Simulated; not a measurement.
# Se8Rh3, a composed functional: a self-consistent calculation at fixed positions

Program: an electronic-structure code (development build), plane waves with its own PAW datasets. The cell is strained, with displaced atoms. It was generated, and needn't be a real material.

## Input

Lengths are in Å, energies in eV and positions fractional. Keys for the starting density, mixing and convergence are left out.

```yaml
crystal:
  lattice:
    - [4.157777, 2.398205, 3.354857]
    - [-4.137508, 2.379419, 3.343013]
    - [-0.006134, -4.768552, 3.342359]
  atoms:
    - { symbol: Se, position: [0.895384, 0.054085, 0.621645] }
    - { symbol: Se, position: [0.668377, 0.871772, 0.151636] }
    - { symbol: Se, position: [0.12709, 0.630626, 0.894671] }
    - { symbol: Se, position: [0.16291, 0.91431, 0.404025] }
    - { symbol: Se, position: [0.386816, 0.088949, 0.882684] }
    - { symbol: Se, position: [0.88532, 0.343236, 0.105641] }
    - { symbol: Rh, position: [0.456309, 0.467389, 0.002444] }
    - { symbol: Rh, position: [0.983687, 0.49769, 0.479823] }
    - { symbol: Rh, position: [0.494374, 0.045527, 0.49635] }
    - { symbol: Se, position: [0.384536, 0.429207, 0.404272] }
    - { symbol: Se, position: [0.648932, 0.612955, 0.604024] }
kpoints:
  mp_grid: { grid: [3, 3, 3], shift: [0.0, 0.5, 0.0] }
magnetization:
  spin_polarized: false
scf:
  occupations: { method: fermi_dirac }
  lower_state_search: "off"
hamiltonian:
  pseudopotentials: { kind: paw }
  xc:
    exchange: { pbe: { weight: 1.0, kappa: 1.0, mu: 0.2513 } }
    correlation: pbe
basis:
  ecutwfc: 420
```

## Result

- Free energy: -63191.9414 eV per cell, -5744.7219 eV per atom (its zero depends on the PAW datasets)
- Energy extrapolated to zero smearing: -63191.8760 eV per cell
- Valence electrons: 179
- k-points at the start of the run: 14
- Spin: not polarised

Electrons near each atom are the smooth valence density's integral over a sphere (radii in Å: Se 1.40, Rh 1.40). The spheres may overlap, only waves up to 11 Å⁻¹ are summed, and the values aren't ionic charges.

| Atom | Electrons |
|---|---|
| Se 1 | 15.25 |
| Se 2 | 14.97 |
| Se 3 | 15.16 |
| Se 4 | 15.55 |
| Se 5 | 15.18 |
| Se 6 | 15.00 |
| Rh 7 | 16.56 |
| Rh 8 | 16.58 |
| Rh 9 | 16.84 |
| Se 10 | 15.50 |
| Se 11 | 15.47 |

Long-wave Fourier components of the smooth valence density, as its integral over the cell times exp(-iG·r), in electrons:

| h k l | d, Å | Re | Im |
|---|---|---|---|
| 1 0 0 | 5.856 | -11.8 | -2.17 |
| 0 1 0 | 5.827 | -8.76 | -0.52 |
| 0 0 1 | 5.823 | -18.4 | -2.16 |
| 1 -1 0 | 4.148 | -5.92 | -2.72 |
| 1 0 -1 | 4.144 | -10.6 | -3.63 |
| 0 1 -1 | 4.128 | -10.4 | -7.20 |
| 1 0 1 | 4.114 | -4.53 | -1.53 |
| 1 1 0 | 4.113 | -9.31 | 6.15 |
| 0 1 1 | 4.110 | -14.0 | -0.45 |
| 1 -1 -1 | 3.381 | -15.3 | 6.78 |
| 1 -1 1 | 3.375 | 1.42 | 9.05 |
| 1 1 -1 | 3.373 | 3.72 | 5.44 |
| 1 1 1 | 3.347 | -2.70 | 7.66 |
| 2 0 0 | 2.928 | 22.8 | 11.0 |

This state isn't known to be the ground state.
